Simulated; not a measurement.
# Ga4Pd4, a composed functional: a self-consistent calculation at fixed positions

Program: an electronic-structure code (development build), plane waves with its own PAW datasets. The cell is a known structure type with other elements put in, then strained and with its atoms displaced. It was generated, and needn't be a real material.

## Input

Lengths are in Å, energies in eV and positions fractional. Keys for the starting density, mixing and convergence are left out.

```yaml
crystal:
  lattice:
    - [5.883356, 0.001284, 0.002883]
    - [0.000775, 3.5543, 0.000782]
    - [0.003158, 0.00142, 6.429833]
  atoms:
    - { symbol: Ga, position: [0.143597, 0.202499, 0.61226] }
    - { symbol: Ga, position: [0.302175, 0.771574, 0.053917] }
    - { symbol: Ga, position: [0.656471, 0.258156, 0.915905] }
    - { symbol: Ga, position: [0.849631, 0.745997, 0.444638] }
    - { symbol: Pd, position: [0.987874, 0.278975, 0.153171] }
    - { symbol: Pd, position: [0.530142, 0.718722, 0.697568] }
    - { symbol: Pd, position: [0.513508, 0.218823, 0.242448] }
    - { symbol: Pd, position: [0.966644, 0.727206, 0.788151] }
kpoints:
  mp_grid: { grid: [3, 5, 3], shift: [0.0, 0.0, 0.5] }
magnetization:
  spin_polarized: false
scf:
  occupations: { method: cold, width: 0.2252 }
  lower_state_search: "off"
hamiltonian:
  pseudopotentials: { kind: paw }
  xc: { exchange: { rpbe: 0.45, b88: 0.55 }, correlation: lyp }
basis:
  ecutwfc: 420
```

## Result

- Free energy: -43098.0388 eV per cell, -5387.2548 eV per atom (its zero depends on the PAW datasets)
- Energy extrapolated to zero smearing: -43098.0380 eV per cell
- Valence electrons: 124
- k-points at the start of the run: 23
- Spin: not polarised

Electrons near each atom are the smooth valence density's integral over a sphere (radii in Å: Ga 1.40, Pd 1.40). The spheres may overlap, only waves up to 11 Å⁻¹ are summed, and the values aren't ionic charges.

| Atom | Electrons |
|---|---|
| Ga 1 | 12.22 |
| Ga 2 | 12.22 |
| Ga 3 | 12.64 |
| Ga 4 | 12.25 |
| Pd 5 | 17.38 |
| Pd 6 | 17.51 |
| Pd 7 | 17.42 |
| Pd 8 | 17.72 |

Long-wave Fourier components of the smooth valence density, as the integral over the cell of the density times exp(-iG·r), in electrons:

| h k l | d, Å | Re | Im |
|---|---|---|---|
| 0 0 1 | 6.430 | 9.93 | 7.22 |
| 1 0 0 | 5.883 | 3.74 | 7.87 |
| 1 0 1 | 4.343 | -6.63 | 0.10 |
| 1 0 -1 | 4.338 | -0.92 | -6.24 |
| 0 1 0 | 3.554 | -0.78 | 0.44 |
| 0 0 2 | 3.215 | -16.5 | -15.6 |
| 0 1 1 | 3.111 | -29.4 | -12.9 |
| 0 1 -1 | 3.110 | 25.7 | -6.38 |
| 1 1 0 | 3.043 | -3.24 | -2.48 |
| 1 -1 0 | 3.042 | -1.60 | -6.73 |
| 2 0 0 | 2.942 | 28.4 | -2.85 |
| 1 0 2 | 2.822 | -15.3 | -5.67 |
| 1 0 -2 | 2.820 | 28.1 | -1.24 |
| 1 1 1 | 2.751 | 27.5 | 0.29 |

This state isn't known to be the ground state.
